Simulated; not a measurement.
# YI, HSE06: a self-consistent calculation at fixed positions

Program: an electronic-structure code (development build), plane waves with its own PAW datasets. The cell is a known structure type with other elements put in, at an estimated volume. It was generated, and needn't be a real material.

## Input

Lengths are in Å, energies in eV and positions fractional. Keys for the starting density, mixing and convergence are left out.

```yaml
crystal:
  lattice:
    - [0.0, 3.230814, 3.230814]
    - [3.230814, 0.0, 3.230814]
    - [3.230814, 3.230814, 0.0]
  atoms:
    - { symbol: "Y", position: [0.0, 0.0, 0.0] }
    - { symbol: I, position: [0.5, 0.5, 0.5] }
kpoints:
  mp_grid: { grid: [3, 3, 3], shift: [0, 0, 0] }
magnetization:
  spin_polarized: false
scf:
  occupations: { method: gaussian, width: 0.0524 }
hamiltonian:
  pseudopotentials: { kind: paw }
  xc: hse06
basis:
  ecutwfc: 420
```

## Result

The hybrid ran on the mesh above. Its free energy and density were then corrected to a 5×5×5 mesh, by adding the change that a PBE run showed between the two meshes.

- Free energy: -11369.4083 eV per cell, -5684.7042 eV per atom (its zero depends on the PAW datasets)
- Valence electrons: 28
- k-points at the start of the run: 4
- Spin: not polarised

Electrons near each atom are the smooth valence density's integral over a sphere (radii in Å: Y 1.40, I 1.40). The spheres may overlap, only waves up to 11 Å⁻¹ are summed, and the values aren't ionic charges.

| Atom | Electrons |
|---|---|
| Y 1 | 8.78 |
| I 2 | 15.14 |

Long-wave Fourier components of the smooth valence density, as its integral over the cell times exp(-iG·r), in electrons:

| h k l | d, Å | Re | Im |
|---|---|---|---|
| 0 1 0 | 3.731 | -5.41 | 0.00 |
| 1 0 0 | 3.731 | -5.41 | 0.00 |
| 1 1 1 | 3.731 | -5.41 | 0.00 |
| 0 0 1 | 3.731 | -5.41 | 0.00 |
| 0 1 1 | 3.231 | 16.2 | 0.00 |
| 1 0 1 | 3.231 | 16.2 | 0.00 |
| 1 1 0 | 3.231 | 16.2 | 0.00 |
| 0 1 -1 | 2.284 | 11.3 | 0.00 |
| 1 0 -1 | 2.284 | 11.3 | 0.00 |
| 1 1 2 | 2.284 | 11.3 | 0.00 |
| 1 2 1 | 2.284 | 11.3 | 0.00 |
| 1 -1 0 | 2.284 | 11.3 | 0.00 |
| 2 1 1 | 2.284 | 11.3 | 0.00 |
| 0 1 2 | 1.948 | -3.50 | 0.00 |

This state isn't known to be the ground state.
